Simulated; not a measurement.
# WI, a composed functional: a self-consistent calculation at fixed positions

Program: an electronic-structure code (development build), plane waves with its own PAW datasets. The cell is a known structure type with other elements put in, at an estimated volume. It was generated, and needn't be a real material.

## Input

Lengths are in Å, energies in eV and positions fractional. Keys for the starting density, mixing and convergence are left out.

```yaml
crystal:
  lattice:
    - [3.86081485, 0.0, 0.0]
    - [0.0, 3.86081485, 0.0]
    - [0.0, 0.0, 3.86081485]
  atoms:
    - { symbol: W, position: [0.0, 0.0, 0.0] }
    - { symbol: I, position: [0.5, 0.5, 0.5] }
kpoints:
  mp_grid: { grid: [5, 5, 5], shift: [0.0, 0.0, 0.0] }
magnetization:
  spin_polarized: false
scf:
  occupations: { method: methfessel_paxton, width: 0.0227 }
  lower_state_search: "off"
hamiltonian:
  pseudopotentials: { kind: paw }
  xc:
    exchange: { pbe: { weight: 1.0, kappa: 0.618, mu: 0.2608 } }
    correlation: lyp
basis:
  ecutwfc: 420
```

## Result

- Free energy: -17954.7497 eV per cell, -8977.3749 eV per atom (its zero depends on the PAW datasets)
- Energy extrapolated to zero smearing: -17954.7496 eV per cell
- Valence electrons: 31
- k-points at the start of the run: 10
- Spin: not polarised

Electrons near each atom are the smooth valence density's integral over a sphere (radii in Å: W 1.40, I 1.40). The spheres may overlap, only waves up to 11 Å⁻¹ are summed, and the values aren't ionic charges.

| Atom | Electrons |
|---|---|
| W 1 | 11.90 |
| I 2 | 14.97 |

Long-wave Fourier components of the smooth valence density, as its integral over the cell times exp(-iG·r), in electrons:

| h k l | d, Å | Re | Im |
|---|---|---|---|
| 0 0 1 | 3.861 | -2.87 | 0.00 |
| 0 1 0 | 3.861 | -2.87 | 0.00 |
| 1 0 0 | 3.861 | -2.87 | 0.00 |
| 0 1 1 | 2.730 | 15.7 | 0.00 |
| 0 1 -1 | 2.730 | 15.7 | 0.00 |
| 1 0 1 | 2.730 | 15.7 | 0.00 |
| 1 0 -1 | 2.730 | 15.7 | 0.00 |
| 1 1 0 | 2.730 | 15.7 | 0.00 |
| 1 -1 0 | 2.730 | 15.7 | 0.00 |
| 1 1 1 | 2.229 | -2.61 | 0.00 |
| 1 1 -1 | 2.229 | -2.61 | 0.00 |
| 1 -1 1 | 2.229 | -2.61 | 0.00 |
| 1 -1 -1 | 2.229 | -2.61 | 0.00 |
| 0 0 2 | 1.930 | 9.85 | 0.00 |

This state isn't known to be the ground state.
